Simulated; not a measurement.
# Co5La, BLYP with spin-orbit coupling: a self-consistent calculation at fixed positions

Program: an electronic-structure code (development build), plane waves with its own PAW datasets. The cell matches entry 1524765 of the Crystallography Open Database, at 1.032 times its volume per atom.

## Input

Lengths are in Å, energies in eV and positions fractional. Keys for the starting density, mixing and convergence are left out.

```yaml
crystal:
  lattice:
    - [2.581046, 4.470499, 0.0]
    - [-2.581046, 4.470499, 0.0]
    - [0.0, 0.0, 4.011256]
  atoms:
    - { symbol: Co, position: [0.3333, 0.3334, 0.0], spin: 3, spin_axis: [0.0, 0.0, 1.0] }
    - { symbol: Co, position: [0.6666, 0.6667, 0.0], spin: 3, spin_axis: [0.0, 0.0, 1.0] }
    - { symbol: La, position: [0.0, 0.0, 0.0] }
    - { symbol: Co, position: [0.5, 0.5, 0.5], spin: 3, spin_axis: [0.0, 0.0, 1.0] }
    - { symbol: Co, position: [0.5, 0.0, 0.5], spin: 3, spin_axis: [0.0, 0.0, 1.0] }
    - { symbol: Co, position: [0.0, 0.5, 0.5], spin: 3, spin_axis: [0.0, 0.0, 1.0] }
kpoints:
  mp_grid: { grid: [4, 4, 5], shift: [0.0, 0.0, 0.5] }
magnetization:
  noncollinear: true
  spin_orbit: true
scf:
  occupations: { method: fermi_dirac }
hamiltonian:
  pseudopotentials: { kind: paw_fr }
  xc: blyp
basis:
  ecutwfc: 420
```

## Result

- Free energy: -31947.5746 eV per cell, -5324.5958 eV per atom (its zero depends on the PAW datasets)
- Energy extrapolated to zero smearing: -31947.4088 eV per cell
- Valence electrons: 96
- k-points at the start of the run: 30
- Spin: spinor wavefunctions
- Total spin moment of the cell: about (0.0, 0.0, 7.0) μB

Electrons near each atom are the smooth valence density's integral over a sphere (radii in Å: Co 1.39, La 1.40). The spheres may overlap, only waves up to 11 Å⁻¹ are summed, and the values aren't ionic charges. The spin moments are the program's own, under a smooth weight round each atom that overlaps its neighbours', so an atom can show some of a neighbour's spin and they needn't add up to the total.

| Atom | Electrons | Spin moment (x, y, z), μB |
|---|---|---|
| Co 1 | 16.70 | 0.00, 0.00, 1.49 |
| Co 2 | 16.70 | 0.00, 0.00, 1.49 |
| La 3 | 8.34 | 0.00, 0.00, -0.14 |
| Co 4 | 16.72 | 0.00, 0.00, 1.48 |
| Co 5 | 16.72 | 0.00, 0.00, 1.48 |
| Co 6 | 16.72 | 0.00, 0.00, 1.48 |

Long-wave Fourier components of the smooth valence density, as its integral over the cell times exp(-iG·r), in electrons:

| h k l | d, Å | Re | Im |
|---|---|---|---|
| 0 1 0 | 4.471 | -22.7 | 0.00 |
| 1 0 0 | 4.471 | -22.7 | 0.00 |
| 1 1 0 | 4.471 | -22.7 | 0.00 |
| 0 0 1 | 4.011 | -8.17 | 0.00 |
| 0 1 1 | 2.986 | 4.00 | 0.00 |
| 0 1 -1 | 2.986 | 4.00 | 0.00 |
| 1 0 1 | 2.986 | 4.00 | 0.00 |
| 1 0 -1 | 2.986 | 4.00 | 0.00 |
| 1 1 1 | 2.986 | 4.01 | 0.00 |
| 1 1 -1 | 2.986 | 4.01 | 0.00 |
| 1 -1 0 | 2.581 | 14.5 | 0.01 |
| 1 2 0 | 2.581 | 14.5 | -0.01 |
| 2 1 0 | 2.581 | 14.5 | 0.01 |
| 0 2 0 | 2.235 | 22.9 | 0.01 |

This state isn't known to be the ground state.
